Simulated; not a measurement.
# Ge3Ag4Ba2, PBE: a self-consistent calculation at fixed positions

Program: an electronic-structure code (development build), plane waves with its own PAW datasets. The cell is a crystal's, with a point defect. It was generated, and needn't be a real material.

## Input

Lengths are in Å, energies in eV and positions fractional. Keys for the starting density, mixing and convergence are left out.

```yaml
crystal:
  lattice:
    - [-2.416395, 2.300006, 5.36398]
    - [4.70544, -0.080874, -0.019912]
    - [2.254647, 6.688916, -5.342836]
  atoms:
    - { symbol: Ge, position: [0.04938, 0.468894, 0.291475] }
    - { symbol: Ge, position: [0.598099, 0.389053, 0.826596] }
    - { symbol: Ge, position: [0.42589, 0.621409, 0.220593] }
    - { symbol: Ag, position: [0.165792, 0.247544, 0.597272] }
    - { symbol: Ag, position: [0.587636, 0.19526, 0.11069] }
    - { symbol: Ag, position: [0.428851, 0.764111, 0.895046] }
    - { symbol: Ag, position: [0.869071, 0.751866, 0.40912] }
    - { symbol: Ba, position: [0.066789, 0.040792, 0.043533] }
    - { symbol: Ba, position: [0.486752, 0.032015, 0.491302] }
kpoints:
  mp_grid: { grid: [3, 4, 2], shift: [0.5, 0.0, 0.5] }
magnetization:
  spin_polarized: false
scf:
  occupations: { method: cold, width: 0.0248 }
  lower_state_search: "off"
hamiltonian:
  pseudopotentials: { kind: paw }
  xc: pbe
basis:
  ecutwfc: 420
```

## Result

- Free energy: -55147.1018 eV per cell, -6127.4558 eV per atom (its zero depends on the PAW datasets)
- Energy extrapolated to zero smearing: -55147.1021 eV per cell
- Valence electrons: 138
- k-points at the start of the run: 12
- Spin: not polarised

Electrons near each atom are the smooth valence density's integral over a sphere (radii in Å: Ge 1.40, Ag 1.40, Ba 1.40). The spheres may overlap, only waves up to 11 Å⁻¹ are summed, and the values aren't ionic charges.

| Atom | Electrons |
|---|---|
| Ge 1 | 13.03 |
| Ge 2 | 12.88 |
| Ge 3 | 13.08 |
| Ag 4 | 18.06 |
| Ag 5 | 18.24 |
| Ag 6 | 18.07 |
| Ag 7 | 18.07 |
| Ba 8 | 7.46 |
| Ba 9 | 7.43 |

Long-wave Fourier components of the smooth valence density, as its integral over the cell times exp(-iG·r), in electrons:

| h k l | d, Å | Re | Im |
|---|---|---|---|
| 0 0 1 | 8.271 | 2.99 | -16.7 |
| 1 0 0 | 5.598 | -19.5 | -6.34 |
| 1 0 -1 | 5.349 | -44.3 | 15.7 |
| 1 -1 -1 | 4.319 | -21.9 | -9.96 |
| 0 1 0 | 4.292 | -10.4 | -3.33 |
| 1 -1 0 | 4.156 | 1.80 | 3.54 |
| 1 0 1 | 4.149 | -26.6 | -7.39 |
| 0 0 2 | 4.135 | 1.11 | 7.87 |
| 0 1 1 | 4.030 | 11.7 | 5.89 |
| 1 0 -2 | 3.857 | 19.7 | 1.61 |
| 0 1 -1 | 3.622 | -7.89 | -7.62 |
| 1 -1 -2 | 3.568 | 3.66 | -5.21 |
| 1 -1 1 | 3.307 | -18.2 | 11.9 |
| 0 1 2 | 3.193 | -13.2 | -14.0 |

This state isn't known to be the ground state.
